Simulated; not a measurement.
# I6PdCs2, PBE: a self-consistent calculation at fixed positions

Program: an electronic-structure code (development build), plane waves with its own PAW datasets. The cell is a known structure type with other elements put in, then strained and with its atoms displaced. It was generated, and needn't be a real material.

## Input

Lengths are in Å, energies in eV and positions fractional. Keys for the starting density, mixing and convergence are left out.

```yaml
crystal:
  lattice:
    - [-0.01002, 5.593617, 5.601586]
    - [5.58637, -0.003806, 5.595372]
    - [5.58946, 5.590493, -0.006896]
  atoms:
    - { symbol: I, position: [0.747676, 0.21663, 0.236115] }
    - { symbol: I, position: [0.213338, 0.768146, 0.221886] }
    - { symbol: I, position: [0.196124, 0.805617, 0.731151] }
    - { symbol: I, position: [0.729637, 0.257044, 0.772165] }
    - { symbol: I, position: [0.265657, 0.216659, 0.771835] }
    - { symbol: I, position: [0.753842, 0.739436, 0.246407] }
    - { symbol: Pd, position: [0.0232, 0.979672, 0.024491] }
    - { symbol: Cs, position: [0.258251, 0.212659, 0.260466] }
    - { symbol: Cs, position: [0.748056, 0.734397, 0.774693] }
kpoints:
  mp_grid: { grid: [3, 3, 3], shift: [0.0, 0.0, 0.5] }
magnetization:
  spin_polarized: false
scf:
  occupations: { method: fermi_dirac }
  lower_state_search: "off"
hamiltonian:
  pseudopotentials: { kind: paw }
  xc: pbe
basis:
  ecutwfc: 420
```

## Result

- Free energy: -63396.4416 eV per cell, -7044.0491 eV per atom (its zero depends on the PAW datasets)
- Energy extrapolated to zero smearing: -63396.3828 eV per cell
- Valence electrons: 138
- k-points at the start of the run: 14
- Spin: not polarised

Electrons near each atom are the smooth valence density's integral over a sphere (radii in Å: I 1.40, Pd 1.40, Cs 1.40). The spheres may overlap, only waves up to 11 Å⁻¹ are summed, and the values aren't ionic charges.

| Atom | Electrons |
|---|---|
| I 1 | 15.13 |
| I 2 | 15.43 |
| I 3 | 15.10 |
| I 4 | 15.05 |
| I 5 | 15.08 |
| I 6 | 15.06 |
| Pd 7 | 17.68 |
| Cs 8 | 6.70 |
| Cs 9 | 6.69 |

Long-wave Fourier components of the smooth valence density, as its integral over the cell times exp(-iG·r), in electrons:

| h k l | d, Å | Re | Im |
|---|---|---|---|
| 1 0 0 | 6.470 | 20.7 | -1.07 |
| 0 0 1 | 6.465 | 23.2 | -2.57 |
| 0 1 0 | 6.460 | 28.3 | 1.82 |
| 1 1 1 | 6.454 | 21.6 | -1.45 |
| 1 1 0 | 5.602 | 31.4 | 1.56 |
| 1 0 1 | 5.594 | 30.3 | -4.11 |
| 0 1 1 | 5.593 | 32.4 | -1.45 |
| 1 0 -1 | 3.963 | -2.06 | 3.15 |
| 0 1 -1 | 3.959 | -2.90 | -0.05 |
| 2 1 1 | 3.958 | -2.66 | -0.99 |
| 1 -1 0 | 3.958 | 0.67 | -22.0 |
| 1 2 1 | 3.953 | -0.12 | -4.90 |
| 1 1 2 | 3.953 | -0.11 | -16.8 |
| 2 1 0 | 3.380 | 14.8 | -1.34 |

This state isn't known to be the ground state.
